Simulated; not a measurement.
# Pr2Nd2P8Fe, a composed functional: a self-consistent calculation at fixed positions

Program: an electronic-structure code (development build), plane waves with its own PAW datasets. The cell is a crystal's, with a point defect. It was generated, and needn't be a real material.

## Input

Lengths are in Å, energies in eV and positions fractional. Keys for the starting density, mixing and convergence are left out.

```yaml
crystal:
  lattice:
    - [-1.516282, 0.263542, 7.487042]
    - [6.135962, -0.128426, -0.084128]
    - [2.180841, 6.232743, 3.905449]
  atoms:
    - { symbol: Pr, position: [0.521938, 0.754702, 0.981885] }
    - { symbol: Pr, position: [0.488384, 0.228745, 0.023366] }
    - { symbol: Nd, position: [0.15602, 0.88901, 0.717967] }
    - { symbol: Nd, position: [0.852645, 0.103413, 0.285247] }
    - { symbol: P, position: [0.773409, 0.688082, 0.658624] }
    - { symbol: P, position: [0.568445, 0.144603, 0.660571] }
    - { symbol: P, position: [0.206114, 0.322619, 0.343194] }
    - { symbol: P, position: [0.430765, 0.849289, 0.352914] }
    - { symbol: P, position: [0.728824, 0.539654, 0.134596] }
    - { symbol: P, position: [0.133286, 0.865509, 0.123347] }
    - { symbol: P, position: [0.282173, 0.522593, 0.849003] }
    - { symbol: P, position: [0.855119, 0.141277, 0.872804] }
    - { symbol: Fe, position: [0.972001, 0.498844, 0.538561] }
kpoints:
  mp_grid: { grid: [3, 4, 3], shift: [0.0, 0.0, 0.5] }
magnetization:
  spin_polarized: false
scf:
  occupations: { method: fermi_dirac }
  lower_state_search: "off"
hamiltonian:
  pseudopotentials: { kind: paw }
  xc: { exchange: { rpbe: 0.29, pbe: 0.71 }, correlation: pbe }
basis:
  ecutwfc: 420
```

## Result

- Free energy: -39079.4368 eV per cell, -3006.1105 eV per atom (its zero depends on the PAW datasets)
- Energy extrapolated to zero smearing: -39078.7231 eV per cell
- Valence electrons: 110
- k-points at the start of the run: 19
- Spin: not polarised

Electrons near each atom are the smooth valence density's integral over a sphere (radii in Å: Pr 1.40, Nd 1.40, P 1.39, Fe 1.40). The spheres may overlap, only waves up to 11 Å⁻¹ are summed, and the values aren't ionic charges.

| Atom | Electrons |
|---|---|
| Pr 1 | 10.82 |
| Pr 2 | 10.72 |
| Nd 3 | 11.54 |
| Nd 4 | 11.50 |
| P 5 | 4.72 |
| P 6 | 4.38 |
| P 7 | 4.44 |
| P 8 | 4.38 |
| P 9 | 4.22 |
| P 10 | 4.33 |
| P 11 | 4.21 |
| P 12 | 4.43 |
| Fe 13 | 15.62 |

Long-wave Fourier components of the smooth valence density, as its integral over the cell times exp(-iG·r), in electrons:

| h k l | d, Å | Re | Im |
|---|---|---|---|
| 1 0 1 | 6.563 | -21.9 | 1.02 |
| 1 0 0 | 6.203 | 5.03 | 3.20 |
| 0 0 1 | 6.152 | 3.32 | 3.78 |
| 0 1 0 | 5.450 | 3.01 | 1.91 |
| 0 1 1 | 5.331 | -2.08 | -2.89 |
| 1 -1 0 | 5.241 | -14.9 | -1.52 |
| 1 1 1 | 4.255 | 13.7 | 0.23 |
| 1 -1 1 | 4.133 | 26.3 | -3.33 |
| 1 -1 -1 | 3.860 | 1.42 | 5.93 |
| 2 0 1 | 3.727 | 11.7 | -3.96 |
| 1 0 2 | 3.694 | -7.38 | -2.19 |
| 1 1 2 | 3.527 | -25.3 | 4.36 |
| 1 0 -1 | 3.501 | -30.6 | -3.68 |
| 1 1 0 | 3.473 | -0.15 | -2.60 |

This state isn't known to be the ground state.
